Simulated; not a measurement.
# F13Rb6, a composed functional: a self-consistent calculation at fixed positions

Program: an electronic-structure code (development build), plane waves with its own PAW datasets. The system is an isolated atom, molecule or cluster in a periodic box.

## Input

Lengths are in Å, energies in eV and positions fractional. Keys for the starting density, mixing and convergence are left out.

```yaml
crystal:
  lattice:
    - [14.612615, 0.0, 0.0]
    - [0.0, 15.466773, 0.0]
    - [0.0, 0.0, 15.519901]
  atoms:
    - { symbol: F, position: [0.683113904, 0.374856381, 0.384332387] }
    - { symbol: F, position: [0.637594411, 0.329533188, 0.616641851] }
    - { symbol: F, position: [0.463894062, 0.267330094, 0.444922351] }
    - { symbol: F, position: [0.717043528, 0.611172813, 0.439833458] }
    - { symbol: F, position: [0.671730163, 0.565025713, 0.669438691] }
    - { symbol: F, position: [0.548174163, 0.548320892, 0.26641496] }
    - { symbol: F, position: [0.501695441, 0.500854428, 0.501669113] }
    - { symbol: Rb, position: [0.675886095, 0.47114702, 0.526888263] }
    - { symbol: F, position: [0.451562663, 0.452631567, 0.73358504] }
    - { symbol: F, position: [0.330510694, 0.440213488, 0.331722509] }
    - { symbol: Rb, position: [0.508465223, 0.407384843, 0.35997146] }
    - { symbol: F, position: [0.282956472, 0.392601883, 0.565729224] }
    - { symbol: Rb, position: [0.457966034, 0.362353366, 0.590592557] }
    - { symbol: F, position: [0.537245368, 0.732669906, 0.55622577] }
    - { symbol: F, position: [0.365766555, 0.671669483, 0.38723851] }
    - { symbol: Rb, position: [0.544365854, 0.641569333, 0.413787805] }
    - { symbol: F, position: [0.319645788, 0.624539385, 0.617648427] }
    - { symbol: Rb, position: [0.494029106, 0.594086597, 0.646667004] }
    - { symbol: Rb, position: [0.323282779, 0.533138479, 0.476201573] }
kpoints:
  mp_grid: { grid: [1, 1, 1], shift: [0.0, 0.0, 0.0] }
magnetization:
  spin_polarized: true
scf:
  occupations: { method: fermi_dirac }
hamiltonian:
  pseudopotentials: { kind: paw }
  xc: { exchange: pbe, correlation: lda }
basis:
  ecutwfc: 420
```

## Result

- Free energy: -30478.7700 eV per cell, -1604.1458 eV per atom (its zero depends on the PAW datasets)
- Energy extrapolated to zero smearing: -30478.0580 eV per cell
- Valence electrons: 145
- k-points at the start of the run: 1
- Spin: collinear
- Total spin moment of the cell: about 7.0 μB

Electrons near each atom are the smooth valence density's integral over a sphere (radii in Å: F 0.96, Rb 1.40). The spheres may overlap, only waves up to 11 Å⁻¹ are summed, and the values aren't ionic charges. The spin moments are the program's own, from other spheres that don't overlap.

| Atom | Electrons | Spin moment, μB |
|---|---|---|
| F 1 | 6.46 | 0.55 |
| F 2 | 6.45 | 0.56 |
| F 3 | 6.46 | 0.55 |
| F 4 | 6.47 | 0.54 |
| F 5 | 6.46 | 0.55 |
| F 6 | 6.45 | 0.57 |
| F 7 | 6.72 | 0.04 |
| Rb 8 | 7.49 | 0.03 |
| F 9 | 6.46 | 0.55 |
| F 10 | 6.45 | 0.56 |
| Rb 11 | 7.49 | 0.03 |
| F 12 | 6.46 | 0.55 |
| Rb 13 | 7.49 | 0.03 |
| F 14 | 6.46 | 0.55 |
| F 15 | 6.46 | 0.55 |
| Rb 16 | 7.49 | 0.03 |
| F 17 | 6.47 | 0.54 |
| Rb 18 | 7.49 | 0.03 |
| Rb 19 | 7.49 | 0.03 |

Long-wave Fourier components of the smooth valence density, as its integral over the cell times exp(-iG·r), in electrons:

| h k l | d, Å | Re | Im |
|---|---|---|---|
| 0 0 1 | 15.520 | -104 | 1.15 |
| 0 1 0 | 15.467 | -104 | 0.84 |
| 1 0 0 | 14.613 | -99.4 | 0.54 |
| 0 1 1 | 10.955 | 71.0 | -1.57 |
| 0 1 -1 | 10.955 | 71.8 | 0.25 |
| 1 0 1 | 10.639 | 68.5 | -1.15 |
| 1 0 -1 | 10.639 | 69.1 | 0.24 |
| 1 1 0 | 10.622 | 69.0 | -0.79 |
| 1 -1 0 | 10.622 | 68.3 | 0.41 |
| 1 1 1 | 8.765 | -44.8 | 0.97 |
| 1 1 -1 | 8.765 | -44.1 | 0.24 |
| 1 -1 1 | 8.765 | -44.2 | 0.52 |
| 1 -1 -1 | 8.765 | -43.1 | -0.96 |
| 0 0 2 | 7.760 | 27.4 | -0.90 |

This state isn't known to be the ground state.
